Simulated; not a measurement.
# B2Zn2Na4Au4Lu2, a composed functional: a self-consistent calculation at fixed positions

Program: an electronic-structure code (development build), plane waves with its own PAW datasets. The cell is a stack of two films. It was generated, and needn't be a real material.

## Input

Lengths are in Å, energies in eV and positions fractional. Keys for the starting density, mixing and convergence are left out.

```yaml
crystal:
  lattice:
    - [8.483526, -0.044154, -0.091643]
    - [0.028223, -5.308121, -0.011191]
    - [-0.080138, 0.01531, 7.431207]
  atoms:
    - { symbol: B, position: [0.743879, 0.31136, 0.293948] }
    - { symbol: B, position: [0.239106, 0.81646, 0.325436] }
    - { symbol: Zn, position: [0.245577, 0.55479, 0.062324] }
    - { symbol: Zn, position: [0.240179, 0.072342, 0.077379] }
    - { symbol: Na, position: [0.412868, 0.31353, 0.411339] }
    - { symbol: Na, position: [0.568618, 0.805805, 0.204613] }
    - { symbol: Na, position: [0.916496, 0.814125, 0.210245] }
    - { symbol: Na, position: [0.07669, 0.322843, 0.41299] }
    - { symbol: Au, position: [0.673956, 0.487124, 0.632804] }
    - { symbol: Au, position: [0.671839, 0.995683, 0.647676] }
    - { symbol: Au, position: [0.303925, 0.751223, 0.823961] }
    - { symbol: Au, position: [0.047436, 0.258302, 0.833547] }
    - { symbol: Lu, position: [0.95114, 0.754174, 0.822137] }
    - { symbol: Lu, position: [0.397471, 0.247556, 0.83126] }
kpoints:
  mp_grid: { grid: [2, 4, 3], shift: [0.0, 0.0, 0.5] }
magnetization:
  spin_polarized: false
scf:
  occupations: { method: fermi_dirac }
  lower_state_search: "off"
hamiltonian:
  pseudopotentials: { kind: paw }
  xc: { exchange: r2scan, correlation: pbesol }
basis:
  ecutwfc: 500
```

## Result

- Free energy: -95150.5879 eV per cell, -6796.4706 eV per atom (its zero depends on the PAW datasets)
- Energy extrapolated to zero smearing: -95150.4647 eV per cell
- Valence electrons: 192
- k-points at the start of the run: 14
- Spin: not polarised

Electrons near each atom are the smooth valence density's integral over a sphere (radii in Å: B 1.15, Zn 1.40, Na 1.40, Au 1.40, Lu 1.40). The spheres may overlap, only waves up to 11 Å⁻¹ are summed, and the values aren't ionic charges.

| Atom | Electrons |
|---|---|
| B 1 | 2.03 |
| B 2 | 2.23 |
| Zn 3 | 11.89 |
| Zn 4 | 11.56 |
| Na 5 | 8.31 |
| Na 6 | 8.22 |
| Na 7 | 8.29 |
| Na 8 | 8.24 |
| Au 9 | 17.85 |
| Au 10 | 17.85 |
| Au 11 | 18.17 |
| Au 12 | 17.94 |
| Lu 13 | 22.78 |
| Lu 14 | 22.97 |

Long-wave Fourier components of the smooth valence density, as its integral over the cell times exp(-iG·r), in electrons:

| h k l | d, Å | Re | Im |
|---|---|---|---|
| 1 0 0 | 8.482 | -0.90 | -20.8 |
| 0 0 1 | 7.430 | 24.2 | 59.2 |
| 1 0 -1 | 5.649 | 20.8 | -41.7 |
| 1 0 1 | 5.530 | 11.0 | -41.4 |
| 0 1 0 | 5.308 | -0.91 | -1.74 |
| 1 1 0 | 4.521 | -18.8 | 20.6 |
| 1 -1 0 | 4.478 | 17.6 | -11.6 |
| 0 1 -1 | 4.327 | 1.87 | 14.3 |
| 0 1 1 | 4.311 | 11.9 | 11.2 |
| 2 0 0 | 4.241 | -1.54 | 6.55 |
| 1 1 -1 | 3.888 | 10.5 | 7.38 |
| 1 -1 -1 | 3.849 | -13.1 | -4.26 |
| 1 1 1 | 3.837 | -16.4 | 5.71 |
| 1 -1 1 | 3.822 | 18.7 | -7.28 |

This state isn't known to be the ground state.
